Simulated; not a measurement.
# H4Br4, PBE: a self-consistent calculation at fixed positions

Program: an electronic-structure code (development build), plane waves with its own PAW datasets. The cell is a slab in vacuum. It was generated, and needn't be a real material.

## Input

Lengths are in Å, energies in eV and positions fractional. Keys for the starting density, mixing and convergence are left out.

```yaml
crystal:
  lattice:
    - [3.987658, 0.0, 0.0]
    - [0.44637, -4.026365, 0.0]
    - [0.0, 0.0, 26.40153436]
  atoms:
    - { symbol: H, position: [0.907962, 0.073368, 0.32195099] }
    - { symbol: H, position: [0.831374, 0.060504, 0.53540827] }
    - { symbol: H, position: [0.998288, 0.907282, 0.43150105] }
    - { symbol: H, position: [0.942592, 0.876529, 0.64426933] }
    - { symbol: Br, position: [0.70848, 0.271216, 0.35912314] }
    - { symbol: Br, position: [0.629607, 0.199454, 0.57438482] }
    - { symbol: Br, position: [0.186089, 0.731739, 0.46850052] }
    - { symbol: Br, position: [0.060953, 0.741555, 0.67804902] }
kpoints:
  mp_grid: { grid: [5, 5, 1], shift: [0.5, 0.0, 0.0] }
magnetization:
  spin_polarized: false
scf:
  occupations: { method: cold, width: 0.0598 }
  lower_state_search: "off"
hamiltonian:
  pseudopotentials: { kind: paw }
  xc: pbe
efield:
  axis: 3
  dipole_correction: true
basis:
  ecutwfc: 420
```

## Result

- Free energy: -11195.6115 eV per cell, -1399.4514 eV per atom (its zero depends on the PAW datasets)
- Energy extrapolated to zero smearing: -11195.6115 eV per cell
- Valence electrons: 32
- k-points at the start of the run: 13
- Spin: not polarised

Electrons near each atom are the smooth valence density's integral over a sphere (radii in Å: H 0.66, Br 1.40). The spheres may overlap, only waves up to 11 Å⁻¹ are summed, and the values aren't ionic charges.

| Atom | Electrons |
|---|---|
| H 1 | 0.68 |
| H 2 | 0.74 |
| H 3 | 0.75 |
| H 4 | 1.07 |
| Br 5 | 6.16 |
| Br 6 | 6.24 |
| Br 7 | 6.24 |
| Br 8 | 6.49 |

Long-wave Fourier components of the smooth valence density, as its integral over the cell times exp(-iG·r), in electrons:

| h k l | d, Å | Re | Im |
|---|---|---|---|
| 0 0 1 | 26.401 | -23.3 | 2.38 |
| 0 0 2 | 13.201 | 5.35 | -1.40 |
| 0 0 3 | 8.800 | 6.25 | -1.36 |
| 0 0 4 | 6.600 | -4.94 | 1.76 |
| 0 0 5 | 5.280 | -2.24 | 0.85 |
| 0 0 6 | 4.400 | 4.98 | -2.48 |
| 0 1 0 | 4.026 | 2.47 | 0.57 |
| 0 1 1 | 3.980 | -6.92 | 0.72 |
| 0 1 -1 | 3.980 | 2.86 | -0.77 |
| 1 0 0 | 3.963 | 3.88 | 2.96 |
| 1 0 1 | 3.920 | 0.61 | 0.82 |
| 1 0 -1 | 3.920 | -4.05 | -4.28 |
| 0 1 2 | 3.851 | 3.90 | -1.62 |
| 0 1 -2 | 3.851 | -1.80 | 1.22 |

This state isn't known to be the ground state.
